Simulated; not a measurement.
# Zr2Ge2Ce2, PBE: a self-consistent calculation at fixed positions

Program: an electronic-structure code (development build), plane waves with its own PAW datasets. The cell is disordered. It was generated, and needn't be a real material.

## Input

Lengths are in Å, energies in eV and positions fractional. Keys for the starting density, mixing and convergence are left out.

```yaml
crystal:
  lattice:
    - [5.723999, -0.798464, -0.550203]
    - [0.517203, 5.394047, 0.671058]
    - [1.362298, 0.509256, 4.589232]
  atoms:
    - { symbol: Zr, position: [0.359124, 0.952905, 0.802102] }
    - { symbol: Zr, position: [0.555866, 0.233271, 0.184231] }
    - { symbol: Ge, position: [0.085434, 0.179519, 0.140548] }
    - { symbol: Ge, position: [0.363911, 0.724166, 0.373841] }
    - { symbol: Ce, position: [0.943884, 0.393333, 0.607847] }
    - { symbol: Ce, position: [0.818017, 0.784189, 0.022019] }
kpoints:
  mp_grid: { grid: [3, 4, 4], shift: [0.5, 0.5, 0.5] }
magnetization:
  spin_polarized: false
scf:
  occupations: { method: fermi_dirac }
  lower_state_search: "off"
hamiltonian:
  pseudopotentials: { kind: paw }
  xc: pbe
basis:
  ecutwfc: 420
```

## Result

- Free energy: -30108.5076 eV per cell, -5018.0846 eV per atom (its zero depends on the PAW datasets)
- Energy extrapolated to zero smearing: -30108.2971 eV per cell
- Valence electrons: 76
- k-points at the start of the run: 24
- Spin: not polarised

Electrons near each atom are the smooth valence density's integral over a sphere (radii in Å: Zr 1.40, Ge 1.40, Ce 1.40). The spheres may overlap, only waves up to 11 Å⁻¹ are summed, and the values aren't ionic charges.

| Atom | Electrons |
|---|---|
| Zr 1 | 10.23 |
| Zr 2 | 10.15 |
| Ge 3 | 13.19 |
| Ge 4 | 13.14 |
| Ce 5 | 9.51 |
| Ce 6 | 9.60 |

Long-wave Fourier components of the smooth valence density, as its integral over the cell times exp(-iG·r), in electrons:

| h k l | d, Å | Re | Im |
|---|---|---|---|
| 1 0 0 | 5.687 | -0.53 | -8.66 |
| 0 1 0 | 5.261 | 8.31 | -2.55 |
| 0 0 1 | 4.575 | 7.09 | -13.4 |
| 1 -1 0 | 4.075 | -7.81 | 4.21 |
| 0 1 1 | 4.012 | 7.06 | -6.32 |
| 1 0 1 | 3.959 | 1.72 | 9.09 |
| 1 1 0 | 3.679 | -0.95 | -17.7 |
| 1 1 1 | 3.431 | -5.66 | -5.76 |
| 1 0 -1 | 3.268 | 7.96 | 2.30 |
| 1 -1 -1 | 3.145 | 8.52 | 0.38 |
| 0 1 -1 | 3.076 | 14.5 | -7.76 |
| 1 -1 1 | 2.950 | 21.1 | -14.2 |
| 2 0 0 | 2.844 | 6.74 | 8.56 |
| 2 0 1 | 2.657 | -8.18 | -15.0 |

This state isn't known to be the ground state.
